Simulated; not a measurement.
# Ba2Y2Ag2Te6, PBE with spin-orbit coupling: a self-consistent calculation at fixed positions

Program: an electronic-structure code (development build), plane waves with its own PAW datasets. The cell is strained, with displaced atoms. It was generated, and needn't be a real material.

## Input

Lengths are in Å, energies in eV and positions fractional. Keys for the starting density, mixing and convergence are left out.

```yaml
crystal:
  lattice:
    - [4.414052, 0.114884, -0.080958]
    - [2.016429, -7.413442, -0.142005]
    - [0.204976, -0.154941, -11.100741]
  atoms:
    - { symbol: Ba, position: [0.762446, 0.498521, 0.75467] }
    - { symbol: Ba, position: [0.25053, 0.502568, 0.24516] }
    - { symbol: "Y", position: [0.010514, 0.991274, 0.001714] }
    - { symbol: "Y", position: [0.011598, 0.997704, 0.50611] }
    - { symbol: Ag, position: [0.455827, 0.060344, 0.749453] }
    - { symbol: Ag, position: [0.524761, 0.931903, 0.253153] }
    - { symbol: Te, position: [0.375088, 0.28374, 0.944889] }
    - { symbol: Te, position: [0.62724, 0.728222, 0.448064] }
    - { symbol: Te, position: [0.639719, 0.725561, 0.051556] }
    - { symbol: Te, position: [0.371311, 0.285321, 0.547155] }
    - { symbol: Te, position: [0.074612, 0.849773, 0.747845] }
    - { symbol: Te, position: [0.923103, 0.155765, 0.245812] }
kpoints:
  mp_grid: { grid: [4, 3, 2], shift: [0.0, 0.5, 0.5] }
magnetization:
  noncollinear: true
  spin_orbit: true
scf:
  occupations: { method: cold, width: 0.1654 }
hamiltonian:
  pseudopotentials: { kind: paw_fr }
  xc: pbe
basis:
  ecutwfc: 420
```

## Result

- Free energy: -76703.7546 eV per cell, -6391.9795 eV per atom (its zero depends on the PAW datasets)
- Energy extrapolated to zero smearing: -76703.7546 eV per cell
- Valence electrons: 176
- k-points at the start of the run: 12
- Spin: spinor wavefunctions, with every site's spin moment under 0.01 μB

Electrons near each atom are the smooth valence density's integral over a sphere (radii in Å: Ba 1.40, Y 1.40, Ag 1.40, Te 1.40). The spheres may overlap, only waves up to 11 Å⁻¹ are summed, and the values aren't ionic charges.

| Atom | Electrons |
|---|---|
| Ba 1 | 7.36 |
| Ba 2 | 7.36 |
| Y 3 | 8.82 |
| Y 4 | 8.83 |
| Ag 5 | 18.17 |
| Ag 6 | 18.19 |
| Te 7 | 14.23 |
| Te 8 | 14.26 |
| Te 9 | 14.27 |
| Te 10 | 14.21 |
| Te 11 | 14.35 |
| Te 12 | 14.29 |

Long-wave Fourier components of the smooth valence density, as its integral over the cell times exp(-iG·r), in electrons:

| h k l | d, Å | Re | Im |
|---|---|---|---|
| 0 0 1 | 11.092 | 0.06 | 0.17 |
| 0 1 0 | 7.461 | 41.2 | 1.54 |
| 0 1 1 | 6.276 | 7.43 | 0.28 |
| 0 1 -1 | 6.109 | -8.92 | -0.42 |
| 0 0 2 | 5.546 | -14.1 | -0.24 |
| 0 1 2 | 4.514 | -23.1 | -0.67 |
| 0 1 -2 | 4.390 | -23.9 | 1.01 |
| 1 0 0 | 4.288 | -26.7 | -2.03 |
| 1 1 0 | 4.168 | -23.1 | -1.62 |
| 1 0 1 | 4.039 | 18.7 | 2.05 |
| 1 0 -1 | 3.962 | -16.5 | 0.24 |
| 1 1 1 | 3.959 | -17.8 | 0.64 |
| 1 1 -1 | 3.846 | 18.0 | 0.43 |
| 0 2 0 | 3.731 | -7.08 | 5.10 |

This state isn't known to be the ground state.
